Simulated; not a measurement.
# Co5Sm, r2SCAN +U: a self-consistent calculation at fixed positions

Program: an electronic-structure code (development build), plane waves with its own PAW datasets. The cell is a known structure type with other elements put in, at an estimated volume. It was generated, and needn't be a real material.

## Input

Lengths are in Å, energies in eV and positions fractional. Keys for the starting density, mixing and convergence are left out.

```yaml
crystal:
  lattice:
    - [4.89735835, 0.0, 0.0]
    - [-2.44867868, 4.24123727, 0.0]
    - [0.0, 0.0, 3.95249869]
  atoms:
    - { symbol: Co, position: [0.3333, 0.6667, 0.0], spin: 3.0 }
    - { symbol: Co, position: [0.6666, 0.3333, 0.0], spin: 3.0 }
    - { symbol: Sm, position: [0.0, 0.0, 0.0], spin: 5.0 }
    - { symbol: Co, position: [0.5, 0.0, 0.5], spin: 3.0 }
    - { symbol: Co, position: [0.5, 0.5, 0.5], spin: 3.0 }
    - { symbol: Co, position: [0.0, 0.5, 0.5], spin: 3.0 }
kpoints:
  mp_grid: { grid: [4, 4, 5], shift: [0.0, 0.0, 0.5] }
magnetization:
  spin_polarized: true
scf:
  occupations: { method: fermi_dirac }
hamiltonian:
  pseudopotentials: { kind: paw }
  xc: r2scan
  hubbard:
    projectors: all-electron-ortho-atomic
    sites:
      - { species: Co, l: d, u_eff: 3.2 }
      - { species: Sm, l: f, u_eff: 6.33 }
basis:
  ecutwfc: 500
```

## Result

- Free energy: -33906.7904 eV per cell, -5651.1317 eV per atom (its zero depends on the PAW datasets)
- Energy extrapolated to zero smearing: -33906.7504 eV per cell
- Valence electrons: 101
- k-points at the start of the run: 42 (the crystal's symmetry wasn't imposed)
- Spin: collinear
- Total spin moment of the cell: about 3.1 μB

Electrons near each atom are the smooth valence density's integral over a sphere (radii in Å: Co 1.39, Sm 1.40). The spheres may overlap, only waves up to 11 Å⁻¹ are summed, and the values aren't ionic charges. The spin moments are the program's own, from other spheres that don't overlap.

| Atom | Electrons | Spin moment, μB |
|---|---|---|
| Co 1 | 16.98 | 1.84 |
| Co 2 | 16.98 | 1.84 |
| Sm 3 | 13.77 | -5.28 |
| Co 4 | 16.98 | 1.84 |
| Co 5 | 16.96 | 1.87 |
| Co 6 | 16.96 | 1.81 |

Long-wave Fourier components of the smooth valence density, as its integral over the cell times exp(-iG·r), in electrons:

| h k l | d, Å | Re | Im |
|---|---|---|---|
| 0 1 0 | 4.241 | -17.7 | 0.00 |
| 1 0 0 | 4.241 | -17.7 | 0.00 |
| 1 -1 0 | 4.241 | -17.7 | 0.00 |
| 0 0 1 | 3.953 | -3.32 | 0.00 |
| 0 1 1 | 2.892 | 8.26 | 0.00 |
| 0 1 -1 | 2.892 | 8.26 | 0.00 |
| 1 0 1 | 2.892 | 8.31 | 0.00 |
| 1 0 -1 | 2.892 | 8.32 | 0.00 |
| 1 -1 1 | 2.892 | 8.25 | 0.00 |
| 1 -1 -1 | 2.892 | 8.28 | 0.00 |
| 1 1 0 | 2.449 | 17.9 | 0.01 |
| 1 -2 0 | 2.449 | 18.0 | 0.01 |
| 2 -1 0 | 2.449 | 18.0 | 0.01 |
| 0 2 0 | 2.121 | 25.6 | 0.00 |

A later search on this cell and these settings reached a lower state, so the state above isn't the ground state. An open f shell has many self-consistent states, and a run often ends in a higher one.
